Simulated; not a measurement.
# F6BBa, PBE: a self-consistent calculation at fixed positions

Program: an electronic-structure code (development build), plane waves with its own PAW datasets. The cell is a known structure type with other elements put in, then strained and with its atoms displaced. It was generated, and needn't be a real material.

## Input

Lengths are in Å, energies in eV and positions fractional. Keys for the starting density, mixing and convergence are left out.

```yaml
crystal:
  lattice:
    - [3.4322, 2.081423, 2.43356]
    - [-3.388211, 2.056234, 2.388296]
    - [0.00018, -4.039845, 2.324129]
  atoms:
    - { symbol: F, position: [0.233102, 0.916568, 0.250461] }
    - { symbol: F, position: [0.26952, 0.26041, 0.921883] }
    - { symbol: F, position: [0.914684, 0.25803, 0.254107] }
    - { symbol: F, position: [0.753571, 0.07556, 0.771795] }
    - { symbol: F, position: [0.073677, 0.746456, 0.755114] }
    - { symbol: F, position: [0.758051, 0.751063, 0.079676] }
    - { symbol: B, position: [0.005155, 0.006291, 0.985187] }
    - { symbol: Ba, position: [0.507614, 0.506347, 0.506574] }
kpoints:
  mp_grid: { grid: [4, 4, 4], shift: [0.5, 0.0, 0.5] }
magnetization:
  spin_polarized: false
scf:
  occupations: { method: fermi_dirac }
  lower_state_search: "off"
hamiltonian:
  pseudopotentials: { kind: paw }
  xc: pbe
basis:
  ecutwfc: 420
```

## Result

- Free energy: -10959.1966 eV per cell, -1369.8996 eV per atom (its zero depends on the PAW datasets)
- Energy extrapolated to zero smearing: -10959.0965 eV per cell
- Valence electrons: 55
- k-points at the start of the run: 32
- Spin: not polarised

Electrons near each atom are the smooth valence density's integral over a sphere (radii in Å: F 0.96, B 1.15, Ba 1.40). The spheres may overlap, only waves up to 11 Å⁻¹ are summed, and the values aren't ionic charges.

| Atom | Electrons |
|---|---|
| F 1 | 6.68 |
| F 2 | 6.66 |
| F 3 | 6.66 |
| F 4 | 6.75 |
| F 5 | 6.72 |
| F 6 | 6.64 |
| B 7 | 3.73 |
| Ba 8 | 7.33 |

Long-wave Fourier components of the smooth valence density, as its integral over the cell times exp(-iG·r), in electrons:

| h k l | d, Å | Re | Im |
|---|---|---|---|
| 1 0 0 | 4.639 | 7.28 | 0.69 |
| 0 0 1 | 4.579 | 7.86 | 0.29 |
| 0 1 0 | 4.571 | 6.08 | 0.45 |
| 1 0 -1 | 3.506 | 5.79 | 1.20 |
| 0 1 -1 | 3.485 | 6.56 | -0.29 |
| 1 -1 0 | 3.410 | 6.26 | -0.99 |
| 1 1 0 | 3.121 | 4.64 | 1.48 |
| 1 0 1 | 3.057 | 3.82 | -0.35 |
| 0 1 1 | 3.033 | 4.36 | -0.23 |
| 1 1 -1 | 2.836 | 7.53 | 2.79 |
| 1 -1 1 | 2.739 | 6.27 | 0.45 |
| 1 -1 -1 | 2.731 | 7.11 | -0.53 |
| 1 1 1 | 2.381 | -25.8 | 1.47 |
| 2 0 0 | 2.319 | -10.7 | 0.96 |

This state isn't known to be the ground state.
